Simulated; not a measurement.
# Ce4As4, a composed functional: a self-consistent calculation at fixed positions

Program: an electronic-structure code (development build), plane waves with its own PAW datasets. The cell is a slab in vacuum. It was generated, and needn't be a real material.

## Input

Lengths are in Å, energies in eV and positions fractional. Keys for the starting density, mixing and convergence are left out.

```yaml
crystal:
  lattice:
    - [5.98023, 0.0, 0.0]
    - [-0.259226, 4.206651, 0.0]
    - [0.0, 0.0, 19.471812]
  atoms:
    - { symbol: Ce, position: [0.294751, 0.769908, 0.053962], spin: 1.0 }
    - { symbol: Ce, position: [0.802993, 0.211097, 0.167862], spin: -1.0 }
    - { symbol: Ce, position: [0.345232, 0.895611, 0.284001], spin: -1.0 }
    - { symbol: Ce, position: [0.839806, 0.377799, 0.391687], spin: 1.0 }
    - { symbol: As, position: [0.777016, 0.700758, 0.055933] }
    - { symbol: As, position: [0.302957, 0.281052, 0.168606] }
    - { symbol: As, position: [0.771493, 0.723431, 0.276868] }
    - { symbol: As, position: [0.369053, 0.263045, 0.405158] }
kpoints:
  mp_grid: { grid: [3, 4, 1], shift: [0.5, 0.0, 0.0] }
magnetization:
  spin_polarized: true
scf:
  occupations: { method: fermi_dirac }
hamiltonian:
  pseudopotentials: { kind: paw }
  xc: { exchange: r2scan, correlation: pbesol }
basis:
  ecutwfc: 500
```

## Result

- Free energy: -45889.6905 eV per cell, -5736.2113 eV per atom (its zero depends on the PAW datasets)
- Energy extrapolated to zero smearing: -45889.6254 eV per cell
- Valence electrons: 108
- k-points at the start of the run: 7
- Spin: collinear
- Total spin moment of the cell: about 0.3 μB

Electrons near each atom are the smooth valence density's integral over a sphere (radii in Å: Ce 1.40, As 1.40). The spheres may overlap, only waves up to 11 Å⁻¹ are summed, and the values aren't ionic charges. The spin moments are the program's own, from other spheres that don't overlap.

| Atom | Electrons | Spin moment, μB |
|---|---|---|
| Ce 1 | 9.28 | 1.09 |
| Ce 2 | 9.29 | -0.93 |
| Ce 3 | 9.35 | -0.92 |
| Ce 4 | 9.32 | 1.06 |
| As 5 | 14.14 | -0.02 |
| As 6 | 14.30 | 0.01 |
| As 7 | 14.39 | 0.00 |
| As 8 | 14.11 | -0.02 |

Long-wave Fourier components of the smooth valence density, as its integral over the cell times exp(-iG·r), in electrons:

| h k l | d, Å | Re | Im |
|---|---|---|---|
| 0 0 1 | 19.472 | 11.6 | -73.9 |
| 0 0 2 | 9.736 | -9.53 | -4.56 |
| 0 0 3 | 6.491 | 8.14 | -21.7 |
| 1 0 0 | 5.969 | -9.55 | 4.19 |
| 1 0 1 | 5.707 | 7.05 | 11.3 |
| 1 0 -1 | 5.707 | 1.09 | -2.04 |
| 1 0 2 | 5.089 | 0.93 | -5.92 |
| 1 0 -2 | 5.089 | 0.73 | 2.15 |
| 0 0 4 | 4.868 | -7.45 | -4.22 |
| 1 0 3 | 4.394 | -4.48 | 13.7 |
| 1 0 -3 | 4.394 | 4.63 | 7.98 |
| 0 1 0 | 4.207 | -6.00 | -0.92 |
| 0 1 1 | 4.112 | -2.98 | 20.9 |
| 0 1 -1 | 4.112 | 4.65 | 17.1 |

This state isn't known to be the ground state. An open f shell has many self-consistent states, and a run often ends in a higher one.
